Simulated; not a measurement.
# C2HgO2Se2, r2SCAN: a self-consistent calculation at fixed positions

Program: an electronic-structure code (development build), plane waves with its own PAW datasets. The cell is a known structure type with other elements put in, then strained and with its atoms displaced. It was generated, and needn't be a real material.

## Input

Lengths are in Å, energies in eV and positions fractional. Keys for the starting density, mixing and convergence are left out.

```yaml
crystal:
  lattice:
    - [-0.003129, 4.162737, -0.0683]
    - [5.605171, -2.085579, -0.067104]
    - [0.729379, 0.107816, -6.600999]
  atoms:
    - { symbol: C, position: [0.262882, 0.526006, 0.770098] }
    - { symbol: C, position: [0.751516, 0.496849, 0.223285] }
    - { symbol: Hg, position: [0.012371, 0.997343, 0.001453] }
    - { symbol: O, position: [0.35616, 0.704135, 0.822386] }
    - { symbol: O, position: [0.641209, 0.268674, 0.160951] }
    - { symbol: Se, position: [0.165655, 0.269461, 0.685472] }
    - { symbol: Se, position: [0.847189, 0.735186, 0.321529] }
kpoints:
  mp_grid: { grid: [5, 3, 3], shift: [0.5, 0.0, 0.0] }
magnetization:
  spin_polarized: false
scf:
  occupations: { method: fermi_dirac }
  lower_state_search: "off"
hamiltonian:
  pseudopotentials: { kind: paw }
  xc: r2scan
basis:
  ecutwfc: 500
```

## Result

- Free energy: -26415.8537 eV per cell, -3773.6934 eV per atom (its zero depends on the PAW datasets)
- Energy extrapolated to zero smearing: -26415.8473 eV per cell
- Valence electrons: 72
- k-points at the start of the run: 23
- Spin: not polarised

Electrons near each atom are the smooth valence density's integral over a sphere (radii in Å: C 1.06, Hg 1.40, O 0.95, Se 1.40). The spheres may overlap, only waves up to 11 Å⁻¹ are summed, and the values aren't ionic charges.

| Atom | Electrons |
|---|---|
| C 1 | 5.59 |
| C 2 | 4.49 |
| Hg 3 | 18.79 |
| O 4 | 6.15 |
| O 5 | 5.65 |
| Se 6 | 15.73 |
| Se 7 | 15.82 |

Long-wave Fourier components of the smooth valence density, as its integral over the cell times exp(-iG·r), in electrons:

| h k l | d, Å | Re | Im |
|---|---|---|---|
| 0 0 1 | 6.584 | 12.4 | 0.29 |
| 0 1 0 | 5.559 | 5.39 | 0.43 |
| 0 1 1 | 4.543 | 30.0 | -2.03 |
| 0 1 -1 | 4.003 | 0.91 | 0.49 |
| 1 -1 0 | 3.904 | 27.5 | -1.50 |
| 1 0 0 | 3.890 | 21.7 | -1.65 |
| 1 0 1 | 3.466 | 35.3 | -1.87 |
| 1 -1 -1 | 3.379 | 27.7 | -1.66 |
| 1 -1 1 | 3.337 | -21.1 | -0.45 |
| 0 0 2 | 3.292 | -11.0 | -0.28 |
| 1 0 -1 | 3.244 | -22.9 | 0.24 |
| 0 1 2 | 3.006 | -4.36 | -0.42 |
| 0 2 0 | 2.779 | -12.2 | -0.83 |
| 1 -2 0 | 2.775 | 4.72 | -2.26 |

This state isn't known to be the ground state.
